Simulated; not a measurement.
# Ba2PdAuNa2H6, PBE: a self-consistent calculation at fixed positions

Program: an electronic-structure code (development build), plane waves with its own PAW datasets. The cell is a crystal's, with a point defect. It was generated, and needn't be a real material.

## Input

Lengths are in Å, energies in eV and positions fractional. Keys for the starting density, mixing and convergence are left out.

```yaml
crystal:
  lattice:
    - [3.046328, 5.254444, 0.00178]
    - [-2.99612, 5.225456, 0.006097]
    - [-0.004326, 0.004558, 6.009154]
  atoms:
    - { symbol: Ba, position: [0.653981, 0.641091, 0.242072] }
    - { symbol: Ba, position: [0.306643, 0.337831, 0.752575] }
    - { symbol: Pd, position: [0.341777, 0.32184, 0.238244] }
    - { symbol: Au, position: [0.65252, 0.690153, 0.746223] }
    - { symbol: Na, position: [0.991506, 0.997327, 0.021071] }
    - { symbol: Na, position: [0.001501, 0.022167, 0.495848] }
    - { symbol: H, position: [0.182093, 0.139093, 0.265783] }
    - { symbol: H, position: [0.861738, 0.331687, 0.749504] }
    - { symbol: H, position: [0.690581, 0.165202, 0.238186] }
    - { symbol: H, position: [0.875333, 0.829902, 0.756996] }
    - { symbol: H, position: [0.146548, 0.682483, 0.255944] }
    - { symbol: H, position: [0.325247, 0.849802, 0.76583] }
kpoints:
  mp_grid: { grid: [4, 4, 3], shift: [0.5, 0.5, 0.5] }
magnetization:
  spin_polarized: false
scf:
  occupations: { method: fermi_dirac }
  lower_state_search: "off"
hamiltonian:
  pseudopotentials: { kind: paw }
  xc: pbe
basis:
  ecutwfc: 420
```

## Result

- Free energy: -35092.5343 eV per cell, -2924.3779 eV per atom (its zero depends on the PAW datasets)
- Energy extrapolated to zero smearing: -35092.4877 eV per cell
- Valence electrons: 81
- k-points at the start of the run: 24
- Spin: not polarised

Electrons near each atom are the smooth valence density's integral over a sphere (radii in Å: Ba 1.40, Pd 1.40, Au 1.40, Na 1.40, H 0.66). The spheres may overlap, only waves up to 11 Å⁻¹ are summed, and the values aren't ionic charges.

| Atom | Electrons |
|---|---|
| Ba 1 | 7.41 |
| Ba 2 | 7.40 |
| Pd 3 | 17.37 |
| Au 4 | 18.00 |
| Na 5 | 8.40 |
| Na 6 | 8.37 |
| H 7 | 0.65 |
| H 8 | 0.63 |
| H 9 | 0.65 |
| H 10 | 0.62 |
| H 11 | 0.63 |
| H 12 | 0.66 |

Long-wave Fourier components of the smooth valence density, as its integral over the cell times exp(-iG·r), in electrons:

| h k l | d, Å | Re | Im |
|---|---|---|---|
| 0 0 1 | 6.009 | 1.28 | -0.71 |
| 1 0 0 | 5.256 | -6.69 | -0.45 |
| 1 1 0 | 5.240 | -6.13 | -1.97 |
| 0 1 0 | 5.213 | -3.48 | -0.39 |
| 1 0 -1 | 3.957 | 14.7 | -0.01 |
| 1 0 1 | 3.955 | -16.1 | -0.88 |
| 1 1 1 | 3.952 | 15.9 | -1.02 |
| 1 1 -1 | 3.946 | -16.6 | 6.33 |
| 0 1 1 | 3.942 | -19.1 | 0.17 |
| 0 1 -1 | 3.934 | 18.2 | 0.01 |
| 2 1 0 | 3.037 | 42.1 | 2.39 |
| 1 -1 0 | 3.021 | 41.8 | 2.40 |
| 1 2 0 | 3.012 | 41.3 | -0.98 |
| 0 0 2 | 3.005 | -21.2 | -3.62 |

This state isn't known to be the ground state.
